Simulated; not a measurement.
# Ba2Au2Sb2, r2SCAN: a self-consistent calculation at fixed positions

Program: an electronic-structure code (development build), plane waves with its own PAW datasets. The cell is strained, with displaced atoms. It was generated, and needn't be a real material.

## Input

Lengths are in Å, energies in eV and positions fractional. Keys for the starting density, mixing and convergence are left out.

```yaml
crystal:
  lattice:
    - [2.366484, 4.111402, -0.021027]
    - [-2.358119, 4.106573, -0.018951]
    - [-0.004071, -0.045264, 9.219277]
  atoms:
    - { symbol: Ba, position: [0.098982, 0.007542, 0.977435] }
    - { symbol: Ba, position: [0.911058, 0.979827, 0.502001] }
    - { symbol: Au, position: [0.338301, 0.280938, 0.258218] }
    - { symbol: Au, position: [0.691146, 0.602008, 0.758454] }
    - { symbol: Sb, position: [0.336893, 0.274744, 0.753501] }
    - { symbol: Sb, position: [0.671001, 0.710114, 0.255136] }
kpoints:
  mp_grid: { grid: [5, 5, 2], shift: [0.5, 0.5, 0.0] }
magnetization:
  spin_polarized: false
scf:
  occupations: { method: cold, width: 0.0839 }
  lower_state_search: "off"
hamiltonian:
  pseudopotentials: { kind: paw }
  xc: r2scan
basis:
  ecutwfc: 500
```

## Result

- Free energy: -51258.4709 eV per cell, -8543.0785 eV per atom (its zero depends on the PAW datasets)
- Energy extrapolated to zero smearing: -51258.4712 eV per cell
- Valence electrons: 88
- k-points at the start of the run: 26
- Spin: not polarised

Electrons near each atom are the smooth valence density's integral over a sphere (radii in Å: Ba 1.40, Au 1.40, Sb 1.40). The spheres may overlap, only waves up to 11 Å⁻¹ are summed, and the values aren't ionic charges.

| Atom | Electrons |
|---|---|
| Ba 1 | 7.43 |
| Ba 2 | 7.40 |
| Au 3 | 18.06 |
| Au 4 | 17.97 |
| Sb 5 | 13.34 |
| Sb 6 | 13.41 |

Long-wave Fourier components of the smooth valence density, as the integral over the cell of the density times exp(-iG·r), in electrons:

| h k l | d, Å | Re | Im |
|---|---|---|---|
| 0 0 1 | 9.219 | -0.20 | 1.29 |
| 0 0 2 | 4.609 | -42.2 | 6.03 |
| 1 1 0 | 4.109 | -22.9 | -4.45 |
| 1 0 0 | 4.099 | -15.2 | 1.20 |
| 0 1 0 | 4.092 | -8.34 | -5.37 |
| 1 1 -1 | 3.767 | -8.77 | -13.5 |
| 1 0 -1 | 3.754 | 5.95 | -6.97 |
| 0 1 -1 | 3.746 | 0.74 | 6.45 |
| 1 1 1 | 3.739 | 9.58 | -0.15 |
| 1 0 1 | 3.738 | -6.05 | -2.06 |
| 0 1 1 | 3.735 | -1.59 | -6.91 |
| 1 1 -2 | 3.082 | 29.8 | 5.19 |
| 0 0 3 | 3.073 | -0.10 | 1.59 |
| 1 0 -2 | 3.072 | 25.1 | -0.47 |

This state isn't known to be the ground state.
